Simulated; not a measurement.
# Sn2Co4, r2SCAN: a self-consistent calculation at fixed positions

Program: an electronic-structure code (development build), plane waves with its own PAW datasets. The cell is strained, with displaced atoms. It was generated, and needn't be a real material.

## Input

Lengths are in Å, energies in eV and positions fractional. Keys for the starting density, mixing and convergence are left out.

```yaml
crystal:
  lattice:
    - [4.094034, 0.005138, 0.003202]
    - [-2.042568, 3.544477, 0.005548]
    - [0.004037, 0.010407, 5.142312]
  atoms:
    - { symbol: Sn, position: [0.31698, 0.667378, 0.243983] }
    - { symbol: Sn, position: [0.665648, 0.351344, 0.749341] }
    - { symbol: Co, position: [0.282665, 0.63564, 0.762066] }
    - { symbol: Co, position: [0.678069, 0.330693, 0.25735] }
    - { symbol: Co, position: [0.017893, 0.036415, 0.0084] }
    - { symbol: Co, position: [0.015599, 0.009667, 0.49838] }
kpoints:
  mp_grid: { grid: [5, 5, 4], shift: [0.5, 0.0, 0.0] }
magnetization:
  spin_polarized: false
scf:
  occupations: { method: fermi_dirac }
  lower_state_search: "off"
hamiltonian:
  pseudopotentials: { kind: paw }
  xc: r2scan
basis:
  ecutwfc: 500
```

## Result

- Free energy: -32600.3774 eV per cell, -5433.3962 eV per atom (its zero depends on the PAW datasets)
- Energy extrapolated to zero smearing: -32600.2678 eV per cell
- Valence electrons: 96
- k-points at the start of the run: 51
- Spin: not polarised

Electrons near each atom are the smooth valence density's integral over a sphere (radii in Å: Sn 1.40, Co 1.39). The spheres may overlap, only waves up to 11 Å⁻¹ are summed, and the values aren't ionic charges.

| Atom | Electrons |
|---|---|
| Sn 1 | 12.86 |
| Sn 2 | 12.86 |
| Co 3 | 17.36 |
| Co 4 | 17.28 |
| Co 5 | 16.97 |
| Co 6 | 16.91 |

Long-wave Fourier components of the smooth valence density, as its integral over the cell times exp(-iG·r), in electrons:

| h k l | d, Å | Re | Im |
|---|---|---|---|
| 0 0 1 | 5.142 | 0.81 | -0.98 |
| 1 0 0 | 3.550 | 9.94 | -4.45 |
| 0 1 0 | 3.547 | 1.12 | -5.02 |
| 1 -1 0 | 3.542 | 1.95 | -0.24 |
| 1 0 1 | 2.926 | 9.15 | -0.57 |
| 0 1 1 | 2.925 | -7.93 | -4.31 |
| 1 -1 -1 | 2.918 | 5.84 | 2.99 |
| 1 0 -1 | 2.917 | -9.31 | -3.32 |
| 1 -1 1 | 2.916 | -6.84 | 3.89 |
| 0 1 -1 | 2.914 | 6.34 | 3.17 |
| 0 0 2 | 2.571 | -14.1 | 1.26 |
| 0 1 2 | 2.086 | 36.6 | -3.96 |
| 1 0 2 | 2.086 | 31.2 | -2.48 |
| 1 -1 -2 | 2.081 | 36.7 | 3.67 |

This state isn't known to be the ground state.
